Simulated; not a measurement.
# B2HgS4, a composed functional: a self-consistent calculation at fixed positions

Program: an electronic-structure code (development build), plane waves with its own PAW datasets. The cell is a known structure type with other elements put in, at an estimated volume. It was generated, and needn't be a real material.

## Input

Lengths are in Å, energies in eV and positions fractional. Keys for the starting density, mixing and convergence are left out.

```yaml
crystal:
  lattice:
    - [0.0, 5.211659, 0.0]
    - [5.211659, 0.0, 0.0]
    - [2.605829, 2.605829, -4.90305]
  atoms:
    - { symbol: B, position: [0.75, 0.25, 0.5] }
    - { symbol: Hg, position: [0.0, 0.0, 0.0] }
    - { symbol: S, position: [0.403, 0.413, 0.724] }
    - { symbol: S, position: [0.587, 0.127, 0.276] }
    - { symbol: S, position: [0.873, 0.863, 0.724] }
    - { symbol: S, position: [0.137, 0.597, 0.276] }
    - { symbol: B, position: [0.5, 0.5, 0.0] }
kpoints:
  mp_grid: { grid: [4, 4, 4], shift: [0.0, 0.0, 0.0] }
magnetization:
  spin_polarized: false
scf:
  occupations: { method: methfessel_paxton, width: 0.0163 }
  lower_state_search: "off"
hamiltonian:
  pseudopotentials: { kind: paw }
  xc: { exchange: r2scan, correlation: pbe }
basis:
  ecutwfc: 500
```

## Result

- Free energy: -17762.6875 eV per cell, -2537.5268 eV per atom (its zero depends on the PAW datasets)
- Energy extrapolated to zero smearing: -17762.6875 eV per cell
- Valence electrons: 50
- k-points at the start of the run: 14
- Spin: not polarised

Electrons near each atom are the smooth valence density's integral over a sphere (radii in Å: B 1.15, Hg 1.40, S 1.32). The spheres may overlap, only waves up to 11 Å⁻¹ are summed, and the values aren't ionic charges.

| Atom | Electrons |
|---|---|
| B 1 | 2.35 |
| Hg 2 | 18.83 |
| S 3 | 5.34 |
| S 4 | 5.34 |
| S 5 | 5.34 |
| S 6 | 5.34 |
| B 7 | 2.39 |

Long-wave Fourier components of the smooth valence density, as its integral over the cell times exp(-iG·r), in electrons:

| h k l | d, Å | Re | Im |
|---|---|---|---|
| 0 0 1 | 4.903 | 13.5 | 0.00 |
| 0 1 0 | 4.602 | 12.7 | -1.51 |
| 0 1 1 | 4.602 | 12.7 | 1.51 |
| 1 0 0 | 4.602 | 12.7 | 1.51 |
| 1 0 1 | 4.602 | 12.7 | -1.51 |
| 1 1 1 | 3.685 | 14.5 | 0.00 |
| 1 -1 0 | 3.685 | 14.5 | 0.00 |
| 1 1 2 | 2.946 | 14.6 | -9.73 |
| 1 -1 1 | 2.946 | 14.6 | 9.73 |
| 1 -1 -1 | 2.946 | 14.6 | -9.73 |
| 1 1 0 | 2.946 | 14.6 | 9.73 |
| 0 1 2 | 2.769 | 11.6 | -0.97 |
| 0 1 -1 | 2.769 | 11.6 | 0.97 |
| 1 0 2 | 2.769 | 11.6 | 0.97 |

This state isn't known to be the ground state.
